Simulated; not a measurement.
# Cr2F4, PBE +U: a self-consistent calculation at fixed positions

Program: an electronic-structure code (development build), plane waves with its own PAW datasets. The cell is a known structure type with other elements put in, at an estimated volume. It was generated, and needn't be a real material.

## Input

Lengths are in Å, energies in eV and positions fractional. Keys for the starting density, mixing and convergence are left out.

```yaml
crystal:
  lattice:
    - [4.8615674, 0.0, 0.0]
    - [0.0, 4.8615674, 0.0]
    - [0.0, 0.0, 3.19575948]
  atoms:
    - { symbol: Cr, position: [0.0, 0.0, 0.0], spin: 4.0 }
    - { symbol: Cr, position: [0.5, 0.5, 0.5], spin: 4.0 }
    - { symbol: F, position: [0.304, 0.304, 0.0] }
    - { symbol: F, position: [0.696, 0.696, 0.0] }
    - { symbol: F, position: [0.804, 0.196, 0.5] }
    - { symbol: F, position: [0.196, 0.804, 0.5] }
kpoints:
  mp_grid: { grid: [4, 4, 6], shift: [0.0, 0.0, 0.5] }
magnetization:
  spin_polarized: true
scf:
  occupations: { method: gaussian, width: 0.029 }
hamiltonian:
  pseudopotentials: { kind: paw }
  xc: pbe
  hubbard:
    projectors: all-electron-ortho-atomic
    sites: [{ species: Cr, l: d, u_eff: 2.54 }]
basis:
  ecutwfc: 420
```

## Result

- Free energy: -9988.9639 eV per cell, -1664.8273 eV per atom (its zero depends on the PAW datasets)
- Energy extrapolated to zero smearing: -9988.9639 eV per cell
- Valence electrons: 56
- k-points at the start of the run: 18
- Spin: collinear
- Total spin moment of the cell: about 8.0 μB

Electrons near each atom are the smooth valence density's integral over a sphere (radii in Å: Cr 1.40, F 0.96). The spheres may overlap, only waves up to 11 Å⁻¹ are summed, and the values aren't ionic charges. The spin moments are the program's own, from other spheres that don't overlap.

| Atom | Electrons | Spin moment, μB |
|---|---|---|
| Cr 1 | 13.24 | 3.24 |
| Cr 2 | 13.24 | 3.24 |
| F 3 | 6.75 | 0.04 |
| F 4 | 6.75 | 0.04 |
| F 5 | 6.75 | 0.04 |
| F 6 | 6.75 | 0.04 |

Long-wave Fourier components of the smooth valence density, as the integral over the cell of the density times exp(-iG·r), in electrons:

| h k l | d, Å | Re | Im |
|---|---|---|---|
| 1 1 0 | 3.438 | 22.7 | 0.00 |
| 1 -1 0 | 3.438 | 22.7 | 0.00 |
| 0 1 1 | 2.671 | 10.5 | 0.00 |
| 0 1 -1 | 2.671 | 10.5 | 0.00 |
| 1 0 1 | 2.671 | 10.5 | 0.00 |
| 1 0 -1 | 2.671 | 10.5 | 0.00 |
| 0 2 0 | 2.431 | 1.35 | 0.00 |
| 2 0 0 | 2.431 | 1.35 | 0.00 |
| 1 1 1 | 2.341 | -16.5 | 0.00 |
| 1 1 -1 | 2.341 | -16.5 | 0.00 |
| 1 -1 1 | 2.341 | 16.5 | 0.00 |
| 1 -1 -1 | 2.341 | 16.5 | 0.00 |
| 1 2 0 | 2.174 | 10.5 | 0.00 |
| 1 -2 0 | 2.174 | -10.5 | 0.00 |

This state isn't known to be the ground state.
